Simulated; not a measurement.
# Ca4Ga4Pt4, a composed functional: a self-consistent calculation at fixed positions

Program: an electronic-structure code (development build), plane waves with its own PAW datasets. The cell is strained, with displaced atoms. It was generated, and needn't be a real material.

## Input

Lengths are in Å, energies in eV and positions fractional. Keys for the starting density, mixing and convergence are left out.

```yaml
crystal:
  lattice:
    - [7.359153, -0.007964, -0.041273]
    - [-0.00491, 4.493771, -0.002385]
    - [-0.043634, -0.00409, 7.728785]
  atoms:
    - { symbol: Ca, position: [0.999803, 0.259986, 0.680176] }
    - { symbol: Ca, position: [0.503794, 0.758934, 0.208318] }
    - { symbol: Ca, position: [0.516251, 0.213948, 0.81328] }
    - { symbol: Ca, position: [0.964352, 0.744389, 0.307549] }
    - { symbol: Ga, position: [0.17563, 0.25414, 0.082949] }
    - { symbol: Ga, position: [0.31449, 0.747453, 0.586838] }
    - { symbol: Ga, position: [0.663073, 0.247458, 0.408097] }
    - { symbol: Ga, position: [0.831794, 0.737106, 0.91042] }
    - { symbol: Pt, position: [0.298428, 0.27279, 0.412786] }
    - { symbol: Pt, position: [0.214052, 0.748617, 0.904044] }
    - { symbol: Pt, position: [0.806712, 0.2528, 0.097901] }
    - { symbol: Pt, position: [0.699675, 0.750311, 0.615447] }
kpoints:
  mp_grid: { grid: [3, 4, 3], shift: [0.0, 0.0, 0.0] }
magnetization:
  spin_polarized: false
scf:
  occupations: { method: fermi_dirac, width: 0.0613 }
  lower_state_search: "off"
hamiltonian:
  pseudopotentials: { kind: paw }
  xc: { exchange: { rpw86: 0.39, rpbe: 0.61 }, correlation: pbesol }
basis:
  ecutwfc: 420
```

## Result

- Free energy: -72857.6312 eV per cell, -6071.4693 eV per atom (its zero depends on the PAW datasets)
- Energy extrapolated to zero smearing: -72857.5904 eV per cell
- Valence electrons: 164
- k-points at the start of the run: 19
- Spin: not polarised

Electrons near each atom are the smooth valence density's integral over a sphere (radii in Å: Ca 1.40, Ga 1.40, Pt 1.40). The spheres may overlap, only waves up to 11 Å⁻¹ are summed, and the values aren't ionic charges.

| Atom | Electrons |
|---|---|
| Ca 1 | 8.48 |
| Ca 2 | 8.45 |
| Ca 3 | 8.49 |
| Ca 4 | 8.50 |
| Ga 5 | 12.01 |
| Ga 6 | 12.11 |
| Ga 7 | 12.07 |
| Ga 8 | 12.11 |
| Pt 9 | 17.00 |
| Pt 10 | 16.99 |
| Pt 11 | 17.02 |
| Pt 12 | 16.99 |

Long-wave Fourier components of the smooth valence density, as the integral over the cell of the density times exp(-iG·r), in electrons:

| h k l | d, Å | Re | Im |
|---|---|---|---|
| 0 0 1 | 7.728 | -0.29 | 1.66 |
| 1 0 0 | 7.359 | -0.46 | 1.37 |
| 1 0 -1 | 5.359 | 20.4 | 1.35 |
| 1 0 1 | 5.300 | 22.3 | 0.85 |
| 0 1 0 | 4.494 | -2.21 | 0.30 |
| 0 1 -1 | 3.887 | 28.7 | -0.84 |
| 0 1 1 | 3.883 | -26.0 | 2.13 |
| 0 0 2 | 3.864 | 15.1 | -0.05 |
| 1 -1 0 | 3.839 | -2.02 | 2.13 |
| 1 1 0 | 3.832 | -3.25 | 1.16 |
| 2 0 0 | 3.679 | -39.6 | 2.66 |
| 1 -1 -1 | 3.445 | -11.3 | 0.70 |
| 1 1 -1 | 3.442 | 6.66 | -2.02 |
| 1 0 -2 | 3.437 | -9.90 | -3.76 |

This state isn't known to be the ground state.
